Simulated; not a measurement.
# Cs2Ag2Cl4, r2SCAN with spin-orbit coupling: a self-consistent calculation at fixed positions

Program: an electronic-structure code (development build), plane waves with its own PAW datasets. The cell is a known structure type with other elements put in, at an estimated volume. It was generated, and needn't be a real material.

## Input

Lengths are in Å, energies in eV and positions fractional. Keys for the starting density, mixing and convergence are left out.

```yaml
crystal:
  lattice:
    - [0.0, 4.408886, 0.0]
    - [9.585163, -2.204443, 0.0]
    - [0.0, 0.0, -5.730579]
  atoms:
    - { symbol: Cs, position: [0.583, 0.166, 0.75] }
    - { symbol: Cs, position: [0.417, 0.834, 0.25] }
    - { symbol: Ag, position: [0.2, 0.4, 0.25] }
    - { symbol: Ag, position: [0.8, 0.6, 0.75] }
    - { symbol: Cl, position: [0.929, 0.858, 0.75] }
    - { symbol: Cl, position: [0.071, 0.142, 0.25] }
    - { symbol: Cl, position: [0.22, 0.44, 0.75] }
    - { symbol: Cl, position: [0.78, 0.56, 0.25] }
kpoints:
  mp_grid: { grid: [4, 2, 3], shift: [0.0, 0.5, 0.0] }
magnetization:
  noncollinear: true
  spin_orbit: true
scf:
  occupations: { method: fermi_dirac, width: 0.0225 }
hamiltonian:
  pseudopotentials: { kind: paw_fr }
  xc: r2scan
basis:
  ecutwfc: 500
```

## Result

- Free energy: -30883.0463 eV per cell, -3860.3808 eV per atom (its zero depends on the PAW datasets)
- Energy extrapolated to zero smearing: -30883.0463 eV per cell
- Valence electrons: 84
- k-points at the start of the run: 8
- Spin: spinor wavefunctions, with every site's spin moment under 0.01 μB

Electrons near each atom are the smooth valence density's integral over a sphere (radii in Å: Cs 1.40, Ag 1.40, Cl 1.28). The spheres may overlap, only waves up to 11 Å⁻¹ are summed, and the values aren't ionic charges.

| Atom | Electrons |
|---|---|
| Cs 1 | 6.68 |
| Cs 2 | 6.68 |
| Ag 3 | 17.92 |
| Ag 4 | 17.92 |
| Cl 5 | 6.24 |
| Cl 6 | 6.24 |
| Cl 7 | 6.22 |
| Cl 8 | 6.22 |

Long-wave Fourier components of the smooth valence density, as its integral over the cell times exp(-iG·r), in electrons:

| h k l | d, Å | Re | Im |
|---|---|---|---|
| 0 1 0 | 9.585 | -25.4 | 0.00 |
| 0 1 1 | 4.919 | -13.7 | 0.00 |
| 0 1 -1 | 4.919 | 13.7 | 0.00 |
| 0 2 0 | 4.793 | 9.94 | 0.00 |
| 1 0 0 | 4.297 | 11.9 | 0.00 |
| 1 -1 0 | 4.297 | 11.9 | 0.00 |
| 0 2 1 | 3.676 | 19.5 | 0.00 |
| 0 2 -1 | 3.676 | -19.5 | 0.00 |
| 1 1 0 | 3.629 | -25.8 | 0.00 |
| 1 -2 0 | 3.629 | -25.8 | 0.00 |
| 1 0 1 | 3.438 | -25.4 | 0.00 |
| 1 0 -1 | 3.438 | 25.4 | 0.00 |
| 1 -1 1 | 3.438 | 25.4 | 0.00 |
| 1 -1 -1 | 3.438 | -25.4 | 0.00 |

This state isn't known to be the ground state.
